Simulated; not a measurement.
# Pt4Ca2, PBE: a self-consistent calculation at fixed positions

Program: an electronic-structure code (development build), plane waves with its own PAW datasets. The cell is a known structure type with other elements put in, at an estimated volume. It was generated, and needn't be a real material.

## Input

Lengths are in Å, energies in eV and positions fractional. Keys for the starting density, mixing and convergence are left out.

```yaml
crystal:
  lattice:
    - [0.0, 3.789385, 3.789385]
    - [3.789385, 0.0, 3.789385]
    - [3.789385, 3.789385, 0.0]
  atoms:
    - { symbol: Pt, position: [0.625, 0.625, 0.625] }
    - { symbol: Pt, position: [0.125, 0.625, 0.625] }
    - { symbol: Pt, position: [0.625, 0.625, 0.125] }
    - { symbol: Pt, position: [0.625, 0.125, 0.625] }
    - { symbol: Ca, position: [0.0, 0.0, 0.0] }
    - { symbol: Ca, position: [0.25, 0.25, 0.25] }
kpoints:
  mp_grid: { grid: [4, 4, 4], shift: [0.0, 0.0, 0.0] }
magnetization:
  spin_polarized: false
scf:
  occupations: { method: fermi_dirac }
  lower_state_search: "off"
hamiltonian:
  pseudopotentials: { kind: paw }
  xc: pbe
basis:
  ecutwfc: 420
```

## Result

- Free energy: -53731.4653 eV per cell, -8955.2442 eV per atom (its zero depends on the PAW datasets)
- Energy extrapolated to zero smearing: -53731.4232 eV per cell
- Valence electrons: 92
- k-points at the start of the run: 8
- Spin: not polarised

Electrons near each atom are the smooth valence density's integral over a sphere (radii in Å: Pt 1.40, Ca 1.40). The spheres may overlap, only waves up to 11 Å⁻¹ are summed, and the values aren't ionic charges.

| Atom | Electrons |
|---|---|
| Pt 1 | 17.16 |
| Pt 2 | 17.16 |
| Pt 3 | 17.16 |
| Pt 4 | 17.16 |
| Ca 5 | 8.56 |
| Ca 6 | 8.56 |

Long-wave Fourier components of the smooth valence density, as its integral over the cell times exp(-iG·r), in electrons:

| h k l | d, Å | Re | Im |
|---|---|---|---|
| 0 1 0 | 4.376 | -12.6 | 12.6 |
| 1 0 0 | 4.376 | -12.6 | 12.6 |
| 1 1 1 | 4.376 | -12.6 | -12.6 |
| 0 0 1 | 4.376 | -12.6 | 12.6 |
| 1 2 1 | 2.679 | 9.99 | 0.00 |
| 2 1 1 | 2.679 | 9.99 | 0.00 |
| 1 1 2 | 2.679 | 9.99 | 0.00 |
| 1 -1 0 | 2.679 | 9.99 | 0.00 |
| 0 1 -1 | 2.679 | 9.99 | 0.00 |
| 1 0 -1 | 2.679 | 9.99 | 0.00 |
| 0 2 1 | 2.285 | 15.5 | 15.5 |
| 1 2 2 | 2.285 | 15.5 | -15.5 |
| 2 0 1 | 2.285 | 15.5 | 15.5 |
| 2 1 2 | 2.285 | 15.5 | -15.5 |

This state isn't known to be the ground state.
